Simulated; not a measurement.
# Zn6Ag4Li6, a composed functional: a self-consistent calculation at fixed positions

Program: an electronic-structure code (development build), plane waves with its own PAW datasets. The cell is a known structure type with other elements put in, then strained and with its atoms displaced. It was generated, and needn't be a real material.

## Input

Lengths are in Å, energies in eV and positions fractional. Keys for the starting density, mixing and convergence are left out.

```yaml
crystal:
  lattice:
    - [5.953624, -0.070044, 0.057501]
    - [-0.070044, 5.943245, 0.026108]
    - [0.058537, 0.026578, 6.072004]
  atoms:
    - { symbol: Zn, position: [0.223824, 0.209942, 0.256735] }
    - { symbol: Zn, position: [0.244523, 0.287308, 0.776771] }
    - { symbol: Zn, position: [0.756042, 0.779004, 0.752784] }
    - { symbol: Zn, position: [0.696639, 0.736391, 0.286715] }
    - { symbol: Ag, position: [0.002401, 0.041591, 0.019806] }
    - { symbol: Ag, position: [0.556521, 0.965443, 0.489906] }
    - { symbol: Ag, position: [0.491881, 0.439107, 0.016358] }
    - { symbol: Ag, position: [0.010058, 0.473032, 0.513537] }
    - { symbol: Li, position: [0.007533, 0.052349, 0.482645] }
    - { symbol: Li, position: [0.483905, 0.997123, 0.99383] }
    - { symbol: Li, position: [0.476006, 0.503268, 0.495162] }
    - { symbol: Li, position: [0.995445, 0.568456, 0.005677] }
    - { symbol: Zn, position: [0.286105, 0.793841, 0.267192] }
    - { symbol: Zn, position: [0.744306, 0.272463, 0.745603] }
    - { symbol: Li, position: [0.718908, 0.243216, 0.288137] }
    - { symbol: Li, position: [0.252131, 0.757494, 0.721388] }
kpoints:
  mp_grid: { grid: [3, 3, 3], shift: [0.0, 0.0, 0.5] }
magnetization:
  spin_polarized: false
scf:
  occupations: { method: fermi_dirac }
  lower_state_search: "off"
hamiltonian:
  pseudopotentials: { kind: paw }
  xc: { exchange: r2scan, correlation: pbe }
basis:
  ecutwfc: 500
```

## Result

- Free energy: -51592.4909 eV per cell, -3224.5307 eV per atom (its zero depends on the PAW datasets)
- Energy extrapolated to zero smearing: -51592.4341 eV per cell
- Valence electrons: 166
- k-points at the start of the run: 14
- Spin: not polarised

Electrons near each atom are the smooth valence density's integral over a sphere (radii in Å: Zn 1.40, Ag 1.40, Li 1.40). The spheres may overlap, only waves up to 11 Å⁻¹ are summed, and the values aren't ionic charges.

| Atom | Electrons |
|---|---|
| Zn 1 | 11.83 |
| Zn 2 | 11.69 |
| Zn 3 | 11.46 |
| Zn 4 | 12.01 |
| Ag 5 | 18.42 |
| Ag 6 | 18.77 |
| Ag 7 | 18.40 |
| Ag 8 | 18.36 |
| Li 9 | 3.36 |
| Li 10 | 3.12 |
| Li 11 | 3.17 |
| Li 12 | 2.88 |
| Zn 13 | 11.59 |
| Zn 14 | 11.55 |
| Li 15 | 3.29 |
| Li 16 | 2.94 |

Long-wave Fourier components of the smooth valence density, as its integral over the cell times exp(-iG·r), in electrons:

| h k l | d, Å | Re | Im |
|---|---|---|---|
| 0 0 1 | 6.071 | -3.58 | -3.64 |
| 1 0 0 | 5.952 | -3.26 | 2.79 |
| 0 1 0 | 5.942 | 3.44 | -9.50 |
| 1 0 1 | 4.292 | -15.5 | -1.59 |
| 0 1 1 | 4.266 | 14.4 | -21.4 |
| 1 -1 0 | 4.256 | 16.4 | 13.4 |
| 0 1 -1 | 4.227 | -13.4 | -3.77 |
| 1 0 -1 | 4.209 | 15.6 | -13.6 |
| 1 1 0 | 4.156 | -16.0 | -6.47 |
| 1 -1 1 | 3.497 | 44.1 | -17.6 |
| 1 -1 -1 | 3.473 | 46.2 | -10.1 |
| 1 1 1 | 3.462 | 30.4 | 0.78 |
| 1 1 -1 | 3.398 | 57.0 | 7.98 |
| 0 0 2 | 3.035 | 4.64 | 3.46 |

This state isn't known to be the ground state.
